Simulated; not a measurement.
# Si2LuPt2, a composed functional: a self-consistent calculation at fixed positions

Program: an electronic-structure code (development build), plane waves with its own PAW datasets. The cell is strained, with displaced atoms. It was generated, and needn't be a real material.

## Input

Lengths are in Å, energies in eV and positions fractional. Keys for the starting density, mixing and convergence are left out.

```yaml
crystal:
  lattice:
    - [-0.068573, 4.136184, 0.001097]
    - [4.164488, -0.068573, -0.085056]
    - [2.151169, 2.032475, -5.221228]
  atoms:
    - { symbol: Si, position: [0.385206, 0.328505, 0.279139] }
    - { symbol: Si, position: [0.610761, 0.617303, 0.783344] }
    - { symbol: Lu, position: [0.009101, 0.992803, 0.001763] }
    - { symbol: Pt, position: [0.749793, 0.208456, 0.535119] }
    - { symbol: Pt, position: [0.208482, 0.729006, 0.477255] }
kpoints:
  mp_grid: { grid: [5, 5, 4], shift: [0.5, 0.0, 0.0] }
magnetization:
  spin_polarized: false
scf:
  occupations: { method: fermi_dirac }
  lower_state_search: "off"
hamiltonian:
  pseudopotentials: { kind: paw }
  xc: { exchange: r2scan, correlation: pbesol }
basis:
  ecutwfc: 500
```

## Result

- Free energy: -41142.8041 eV per cell, -8228.5608 eV per atom (its zero depends on the PAW datasets)
- Energy extrapolated to zero smearing: -41142.7650 eV per cell
- Valence electrons: 69
- k-points at the start of the run: 51
- Spin: not polarised

Electrons near each atom are the smooth valence density's integral over a sphere (radii in Å: Si 1.40, Lu 1.40, Pt 1.40). The spheres may overlap, only waves up to 11 Å⁻¹ are summed, and the values aren't ionic charges.

| Atom | Electrons |
|---|---|
| Si 1 | 3.90 |
| Si 2 | 3.72 |
| Lu 3 | 22.71 |
| Pt 4 | 17.32 |
| Pt 5 | 17.32 |

Long-wave Fourier components of the smooth valence density, as its integral over the cell times exp(-iG·r), in electrons:

| h k l | d, Å | Re | Im |
|---|---|---|---|
| 0 0 1 | 5.176 | -8.06 | 0.89 |
| 0 1 1 | 3.915 | 19.5 | 1.21 |
| 1 0 1 | 3.840 | 8.85 | -1.64 |
| 1 0 0 | 3.839 | 19.9 | -0.71 |
| 0 1 0 | 3.807 | 18.7 | 0.83 |
| 1 -1 0 | 2.982 | -2.25 | -0.70 |
| 1 1 1 | 2.885 | -1.00 | -6.30 |
| 0 1 2 | 2.710 | 11.1 | -0.53 |
| 1 0 2 | 2.650 | 25.8 | -1.14 |
| 1 0 -1 | 2.649 | 17.7 | -0.38 |
| 1 -1 -1 | 2.617 | 34.9 | -1.93 |
| 0 1 -1 | 2.605 | 12.0 | 0.13 |
| 0 0 2 | 2.588 | 31.7 | -1.14 |
| 1 -1 1 | 2.553 | 32.0 | -3.44 |

This state isn't known to be the ground state.
